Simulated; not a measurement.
# Ag2Se4Al2, a composed functional: a self-consistent calculation at fixed positions

Program: an electronic-structure code (development build), plane waves with its own PAW datasets. The cell is strained, with displaced atoms. It was generated, and needn't be a real material.

## Input

Lengths are in Å, energies in eV and positions fractional. Keys for the starting density, mixing and convergence are left out.

```yaml
crystal:
  lattice:
    - [0.131737, 5.999388, -0.050505]
    - [5.96966, 0.131737, -0.00667]
    - [3.056718, 3.111141, -5.449204]
  atoms:
    - { symbol: Ag, position: [0.965805, 0.990198, 0.968592] }
    - { symbol: Ag, position: [0.765138, 0.254526, 0.488273] }
    - { symbol: Se, position: [0.40961, 0.417732, 0.693839] }
    - { symbol: Se, position: [0.579279, 0.137856, 0.295432] }
    - { symbol: Se, position: [0.857216, 0.837547, 0.764189] }
    - { symbol: Se, position: [0.098927, 0.63413, 0.304726] }
    - { symbol: Al, position: [0.494048, 0.509792, 0.974015] }
    - { symbol: Al, position: [0.277413, 0.758214, 0.46965] }
kpoints:
  mp_grid: { grid: [4, 4, 4], shift: [0.5, 0.5, 0.0] }
magnetization:
  spin_polarized: false
scf:
  occupations: { method: fermi_dirac }
  lower_state_search: "off"
hamiltonian:
  pseudopotentials: { kind: paw }
  xc: { exchange: r2scan, correlation: pbesol }
basis:
  ecutwfc: 500
```

## Result

- Free energy: -38250.5538 eV per cell, -4781.3192 eV per atom (its zero depends on the PAW datasets)
- Energy extrapolated to zero smearing: -38250.5538 eV per cell
- Valence electrons: 108
- k-points at the start of the run: 32
- Spin: not polarised

Electrons near each atom are the smooth valence density's integral over a sphere (radii in Å: Ag 1.40, Se 1.40, Al 1.40). The spheres may overlap, only waves up to 11 Å⁻¹ are summed, and the values aren't ionic charges.

| Atom | Electrons |
|---|---|
| Ag 1 | 18.07 |
| Ag 2 | 18.31 |
| Se 3 | 15.28 |
| Se 4 | 15.23 |
| Se 5 | 15.35 |
| Se 6 | 15.25 |
| Al 7 | 1.89 |
| Al 8 | 2.31 |

Long-wave Fourier components of the smooth valence density, as the integral over the cell of the density times exp(-iG·r), in electrons:

| h k l | d, Å | Re | Im |
|---|---|---|---|
| 0 0 1 | 5.420 | -12.6 | 2.44 |
| 1 0 1 | 5.283 | 12.5 | -5.34 |
| 0 1 1 | 5.230 | 13.4 | 17.7 |
| 0 1 0 | 5.223 | 9.33 | -8.85 |
| 1 0 0 | 5.209 | 11.8 | 20.1 |
| 1 1 1 | 4.324 | -1.53 | 2.21 |
| 1 -1 0 | 4.138 | 0.91 | -4.83 |
| 1 1 2 | 3.402 | 19.6 | -34.9 |
| 1 1 0 | 3.359 | 25.7 | 46.4 |
| 1 -1 1 | 3.306 | 25.6 | 50.0 |
| 1 -1 -1 | 3.273 | 37.2 | -44.2 |
| 1 0 2 | 3.118 | 7.10 | 24.2 |
| 0 1 2 | 3.093 | 7.94 | -4.75 |
| 0 1 -1 | 3.088 | 22.5 | 16.4 |

This state isn't known to be the ground state.
